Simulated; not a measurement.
# F2La2S2, r2SCAN: a self-consistent calculation at fixed positions

Program: an electronic-structure code (development build), plane waves with its own PAW datasets. The cell matches entry 1525874 of the Crystallography Open Database, at 1.032 times its volume per atom.

## Input

Lengths are in Å, energies in eV and positions fractional. Keys for the starting density, mixing and convergence are left out.

```yaml
crystal:
  lattice:
    - [4.082418, 0.0, 0.0]
    - [0.0, 4.082418, 0.0]
    - [0.0, 0.0, 7.043227]
  atoms:
    - { symbol: F, position: [0.75, 0.25, 0.0] }
    - { symbol: F, position: [0.25, 0.75, 0.0] }
    - { symbol: La, position: [0.25, 0.25, 0.2305] }
    - { symbol: La, position: [0.75, 0.75, 0.7695] }
    - { symbol: S, position: [0.25, 0.25, 0.648] }
    - { symbol: S, position: [0.75, 0.75, 0.352] }
kpoints:
  mp_grid: { grid: [5, 5, 3], shift: [0.0, 0.0, 0.0] }
magnetization:
  spin_polarized: false
scf:
  occupations: { method: fermi_dirac }
  lower_state_search: "off"
hamiltonian:
  pseudopotentials: { kind: paw }
  xc: r2scan
basis:
  ecutwfc: 500
```

## Result

- Free energy: -15975.4240 eV per cell, -2662.5707 eV per atom (its zero depends on the PAW datasets)
- Energy extrapolated to zero smearing: -15975.4240 eV per cell
- Valence electrons: 48
- k-points at the start of the run: 12
- Spin: not polarised

Electrons near each atom are the smooth valence density's integral over a sphere (radii in Å: F 0.96, La 1.40, S 1.32). The spheres may overlap, only waves up to 11 Å⁻¹ are summed, and the values aren't ionic charges.

| Atom | Electrons |
|---|---|
| F 1 | 6.74 |
| F 2 | 6.74 |
| La 3 | 8.06 |
| La 4 | 8.06 |
| S 5 | 5.42 |
| S 6 | 5.42 |

Long-wave Fourier components of the smooth valence density, as its integral over the cell times exp(-iG·r), in electrons:

| h k l | d, Å | Re | Im |
|---|---|---|---|
| 0 0 1 | 7.043 | 9.22 | 0.00 |
| 0 1 1 | 3.532 | -4.47 | 0.00 |
| 0 1 -1 | 3.532 | 4.47 | 0.00 |
| 1 0 1 | 3.532 | -4.47 | 0.00 |
| 1 0 -1 | 3.532 | 4.47 | 0.00 |
| 0 0 2 | 3.522 | 0.07 | 0.00 |
| 1 1 0 | 2.887 | -1.70 | 0.00 |
| 1 -1 0 | 2.887 | 1.70 | 0.00 |
| 1 1 1 | 2.671 | 12.1 | 0.00 |
| 1 1 -1 | 2.671 | 12.1 | 0.00 |
| 1 -1 1 | 2.671 | -12.1 | 0.00 |
| 1 -1 -1 | 2.671 | -12.1 | 0.00 |
| 0 1 2 | 2.667 | -5.60 | 0.00 |
| 0 1 -2 | 2.667 | 5.60 | 0.00 |

This state isn't known to be the ground state.
